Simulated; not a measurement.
# NiBaTb2O5, PBE +U: a self-consistent calculation at fixed positions

Program: an electronic-structure code (development build), plane waves with its own PAW datasets. The cell matches entry 2002502 of the Crystallography Open Database, at 0.976 times its volume per atom.

## Input

Lengths are in Å, energies in eV and positions fractional. Keys for the starting density, mixing and convergence are left out.

```yaml
crystal:
  lattice:
    - [0.0, 5.752511, 0.0]
    - [3.752026, 0.0, 0.0]
    - [1.876013, 2.876255, -5.656801]
  atoms:
    - { symbol: Ni, position: [0.5, 0.5, 0.0], spin: 2.0 }
    - { symbol: Ba, position: [0.0, 0.0, 0.0] }
    - { symbol: Tb, position: [0.7028, 0.2028, 0.5944], spin: 6.0 }
    - { symbol: Tb, position: [0.2972, 0.7972, 0.4056], spin: 6.0 }
    - { symbol: O, position: [0.086, 0.325, 0.35] }
    - { symbol: O, position: [0.564, 0.325, 0.35] }
    - { symbol: O, position: [0.914, 0.675, 0.65] }
    - { symbol: O, position: [0.436, 0.675, 0.65] }
    - { symbol: O, position: [0.5, 0.0, 0.0] }
kpoints:
  mp_grid: { grid: [4, 5, 3], shift: [0.0, 0.0, 0.0] }
magnetization:
  spin_polarized: true
scf:
  occupations: { method: fermi_dirac }
hamiltonian:
  pseudopotentials: { kind: paw }
  xc: pbe
  hubbard:
    projectors: all-electron-ortho-atomic
    sites:
      - { species: Ni, l: d, u_eff: 3.1 }
      - { species: Tb, l: f, u_eff: 5.69 }
    double_counting: amf
basis:
  ecutwfc: 420
```

## Result

- Free energy: -34534.2621 eV per cell, -3837.1402 eV per atom (its zero depends on the PAW datasets)
- Energy extrapolated to zero smearing: -34534.2615 eV per cell
- Valence electrons: 96
- k-points at the start of the run: 31 (the crystal's symmetry wasn't imposed)
- Spin: collinear
- Total spin moment of the cell: about 2.0 μB

Electrons near each atom are the smooth valence density's integral over a sphere (radii in Å: Ni 1.38, Ba 1.40, Tb 1.40, O 0.95). The spheres may overlap, only waves up to 11 Å⁻¹ are summed, and the values aren't ionic charges. The spin moments are the program's own, from other spheres that don't overlap.

| Atom | Electrons | Spin moment, μB |
|---|---|---|
| Ni 1 | 17.72 | 1.50 |
| Ba 2 | 7.33 | 0.00 |
| Tb 3 | 17.29 | 0.01 |
| Tb 4 | 17.29 | 0.01 |
| O 5 | 5.73 | 0.07 |
| O 6 | 5.73 | 0.09 |
| O 7 | 5.73 | 0.09 |
| O 8 | 5.73 | 0.07 |
| O 9 | 5.81 | 0.04 |

Long-wave Fourier components of the smooth valence density, as its integral over the cell times exp(-iG·r), in electrons:

| h k l | d, Å | Re | Im |
|---|---|---|---|
| 0 0 1 | 5.657 | -11.0 | 0.00 |
| 1 0 0 | 5.128 | -24.8 | 0.00 |
| 1 0 1 | 5.128 | -24.8 | 0.00 |
| 0 1 0 | 3.561 | -6.44 | 0.00 |
| 0 1 1 | 3.561 | -6.44 | 0.00 |
| 1 0 -1 | 3.154 | 5.29 | 0.00 |
| 1 0 2 | 3.154 | 5.29 | 0.00 |
| 1 1 1 | 3.143 | -10.0 | 0.00 |
| 1 -1 0 | 3.143 | -10.0 | 0.00 |
| 2 0 1 | 2.876 | 25.4 | 0.01 |
| 0 0 2 | 2.828 | 23.2 | 0.00 |
| 1 1 0 | 2.747 | 28.7 | 0.00 |
| 1 -1 -1 | 2.747 | 28.7 | 0.00 |
| 1 1 2 | 2.747 | 28.7 | 0.00 |

This state isn't known to be the ground state. An open f shell has many self-consistent states, and a run often ends in a higher one.
